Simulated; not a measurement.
# S8Nd4, PBE: a self-consistent calculation at fixed positions

Program: an electronic-structure code (development build), plane waves with its own PAW datasets. The cell is disordered. It was generated, and needn't be a real material.

## Input

Lengths are in Å, energies in eV and positions fractional. Keys for the starting density, mixing and convergence are left out.

```yaml
crystal:
  lattice:
    - [6.549196, 0.008456, 0.518615]
    - [0.65999, 6.376018, -0.168108]
    - [0.454234, 0.635768, 6.27987]
  atoms:
    - { symbol: S, position: [0.769071, 0.179083, 0.922238] }
    - { symbol: S, position: [0.083816, 0.277715, 0.122824] }
    - { symbol: S, position: [0.93138, 0.491091, 0.865004] }
    - { symbol: S, position: [0.428902, 0.325921, 0.12889] }
    - { symbol: S, position: [0.69902, 0.805235, 0.046259] }
    - { symbol: S, position: [0.939032, 0.84239, 0.739674] }
    - { symbol: S, position: [0.165544, 0.364888, 0.580685] }
    - { symbol: S, position: [0.204411, 0.601537, 0.003979] }
    - { symbol: Nd, position: [0.250173, 0.841555, 0.360337] }
    - { symbol: Nd, position: [0.744536, 0.075904, 0.381336] }
    - { symbol: Nd, position: [0.368214, 0.022258, 0.828396] }
    - { symbol: Nd, position: [0.555314, 0.512483, 0.67503] }
kpoints:
  mp_grid: { grid: [3, 3, 3], shift: [0.5, 0.5, 0.5] }
magnetization:
  spin_polarized: false
scf:
  occupations: { method: fermi_dirac }
  lower_state_search: "off"
hamiltonian:
  pseudopotentials: { kind: paw }
  xc: pbe
basis:
  ecutwfc: 420
```

## Result

- Free energy: -36537.9636 eV per cell, -3044.8303 eV per atom (its zero depends on the PAW datasets)
- Energy extrapolated to zero smearing: -36536.8252 eV per cell
- Valence electrons: 104
- k-points at the start of the run: 14
- Spin: not polarised

Electrons near each atom are the smooth valence density's integral over a sphere (radii in Å: S 1.32, Nd 1.40). The spheres may overlap, only waves up to 11 Å⁻¹ are summed, and the values aren't ionic charges.

| Atom | Electrons |
|---|---|
| S 1 | 5.39 |
| S 2 | 5.49 |
| S 3 | 5.57 |
| S 4 | 5.36 |
| S 5 | 5.33 |
| S 6 | 5.42 |
| S 7 | 5.25 |
| S 8 | 5.51 |
| Nd 9 | 11.54 |
| Nd 10 | 11.57 |
| Nd 11 | 11.60 |
| Nd 12 | 11.59 |

Long-wave Fourier components of the smooth valence density, as its integral over the cell times exp(-iG·r), in electrons:

| h k l | d, Å | Re | Im |
|---|---|---|---|
| 1 0 0 | 6.468 | -7.12 | -4.78 |
| 0 1 0 | 6.365 | 7.60 | -2.36 |
| 0 0 1 | 6.243 | 4.32 | 8.53 |
| 1 0 1 | 4.852 | -0.30 | -6.10 |
| 1 1 0 | 4.758 | 5.32 | 2.82 |
| 0 1 1 | 4.614 | -4.19 | -13.0 |
| 1 -1 0 | 4.343 | -6.70 | 1.49 |
| 0 1 -1 | 4.314 | -2.79 | 6.44 |
| 1 0 -1 | 4.202 | 3.89 | 4.22 |
| 1 1 1 | 4.104 | -6.75 | -6.98 |
| 1 -1 1 | 3.652 | 9.49 | 5.39 |
| 1 1 -1 | 3.529 | -19.0 | 4.75 |
| 1 -1 -1 | 3.484 | -12.1 | -8.35 |
| 2 0 0 | 3.234 | -11.0 | 0.75 |

This state isn't known to be the ground state.
